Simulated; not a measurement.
# Pb6C12Se12, a composed functional: a self-consistent calculation at fixed positions

Program: an electronic-structure code (development build), plane waves with its own PAW datasets. The cell is a slab in vacuum. It was generated, and needn't be a real material.

## Input

Lengths are in Å, energies in eV and positions fractional. Keys for the starting density, mixing and convergence are left out.

```yaml
crystal:
  lattice:
    - [4.042316, 0.0, 0.0]
    - [-0.202569, 9.455108, 0.0]
    - [0.0, 0.0, 32.86372261]
  atoms:
    - { symbol: Pb, position: [0.511203, 0.325145, 0.34014591] }
    - { symbol: Pb, position: [0.55245, 0.828279, 0.5939666] }
    - { symbol: Pb, position: [0.509633, 0.826831, 0.33820459] }
    - { symbol: Pb, position: [0.556246, 0.325843, 0.59325062] }
    - { symbol: Pb, position: [0.54406, 0.072528, 0.46663204] }
    - { symbol: Pb, position: [0.574803, 0.586952, 0.72051328] }
    - { symbol: C, position: [0.047627, 0.565984, 0.41988904] }
    - { symbol: C, position: [0.082705, 0.077049, 0.67502892] }
    - { symbol: C, position: [0.00708, 0.711147, 0.44254986] }
    - { symbol: C, position: [0.060411, 0.220882, 0.69789106] }
    - { symbol: C, position: [0.050475, 0.71772, 0.49023211] }
    - { symbol: C, position: [0.094315, 0.216214, 0.74135614] }
    - { symbol: C, position: [0.999733, 0.070434, 0.25864386] }
    - { symbol: C, position: [0.030214, 0.578085, 0.5120725] }
    - { symbol: C, position: [0.031397, 0.4325, 0.49053485] }
    - { symbol: C, position: [0.079237, 0.959738, 0.73840443] }
    - { symbol: C, position: [0.017156, 0.434504, 0.44130787] }
    - { symbol: C, position: [0.069332, 0.948249, 0.69827478] }
    - { symbol: Se, position: [0.003727, 0.577429, 0.36444379] }
    - { symbol: Se, position: [0.056919, 0.085257, 0.61794358] }
    - { symbol: Se, position: [0.023874, 0.877036, 0.41437994] }
    - { symbol: Se, position: [0.056461, 0.396766, 0.66949938] }
    - { symbol: Se, position: [3.3e-05, 0.375893, 0.26565682] }
    - { symbol: Se, position: [0.049302, 0.884624, 0.51509157] }
    - { symbol: Se, position: [0.003069, 0.062227, 0.3163589] }
    - { symbol: Se, position: [0.063472, 0.587679, 0.56777281] }
    - { symbol: Se, position: [0.991924, 0.757261, 0.2629632] }
    - { symbol: Se, position: [0.048763, 0.268533, 0.51757479] }
    - { symbol: Se, position: [0.014113, 0.266164, 0.41249917] }
    - { symbol: Se, position: [0.080271, 0.78452, 0.6664243] }
kpoints:
  mp_grid: { grid: [5, 2, 1], shift: [0.5, 0.0, 0.0] }
magnetization:
  spin_polarized: false
scf:
  occupations: { method: fermi_dirac }
  lower_state_search: "off"
hamiltonian:
  pseudopotentials: { kind: paw }
  xc: { exchange: r2scan, correlation: pbe }
efield:
  axis: 3
  dipole_correction: true
  amplitude: 0.18
basis:
  ecutwfc: 500
```

## Result

- Free energy: -140246.1050 eV per cell, -4674.8702 eV per atom (its zero depends on the PAW datasets)
- Energy extrapolated to zero smearing: -140245.9204 eV per cell
- Valence electrons: 324
- k-points at the start of the run: 6
- Spin: not polarised

Electrons near each atom are the smooth valence density's integral over a sphere (radii in Å: Pb 1.40, C 1.06, Se 1.40). The spheres may overlap, only waves up to 11 Å⁻¹ are summed, and the values aren't ionic charges.

| Atom | Electrons |
|---|---|
| Pb 1 | 11.79 |
| Pb 2 | 11.79 |
| Pb 3 | 11.80 |
| Pb 4 | 11.79 |
| Pb 5 | 11.81 |
| Pb 6 | 11.72 |
| C 7 | 4.31 |
| C 8 | 4.20 |
| C 9 | 4.10 |
| C 10 | 4.28 |
| C 11 | 4.26 |
| C 12 | 3.55 |
| C 13 | 3.18 |
| C 14 | 4.21 |
| C 15 | 4.13 |
| C 16 | 3.80 |
| C 17 | 4.22 |
| C 18 | 4.71 |
| Se 19 | 15.29 |
| Se 20 | 15.25 |
| Se 21 | 15.33 |
| Se 22 | 15.16 |
| Se 23 | 14.64 |
| Se 24 | 15.41 |
| Se 25 | 15.17 |
| Se 26 | 15.31 |
| Se 27 | 14.63 |
| Se 28 | 15.37 |
| Se 29 | 15.30 |
| Se 30 | 15.23 |

Long-wave Fourier components of the smooth valence density, as its integral over the cell times exp(-iG·r), in electrons:

| h k l | d, Å | Re | Im |
|---|---|---|---|
| 0 0 1 | 32.864 | -203 | -13.8 |
| 0 0 2 | 16.432 | -4.90 | 0.22 |
| 0 0 3 | 10.955 | 68.4 | 15.3 |
| 0 1 0 | 9.455 | 1.84 | 1.88 |
| 0 1 1 | 9.086 | -6.18 | -1.63 |
| 0 1 -1 | 9.086 | -4.12 | 3.22 |
| 0 0 4 | 8.216 | -2.34 | -4.44 |
| 0 1 2 | 8.195 | 10.4 | -1.15 |
| 0 1 -2 | 8.195 | 6.15 | -6.92 |
| 0 1 3 | 7.158 | -4.70 | 2.20 |
| 0 1 -3 | 7.158 | -3.18 | 2.35 |
| 0 0 5 | 6.573 | -31.1 | -9.06 |
| 0 1 4 | 6.202 | -0.07 | 1.87 |
| 0 1 -4 | 6.202 | -0.08 | -0.83 |

This state isn't known to be the ground state.
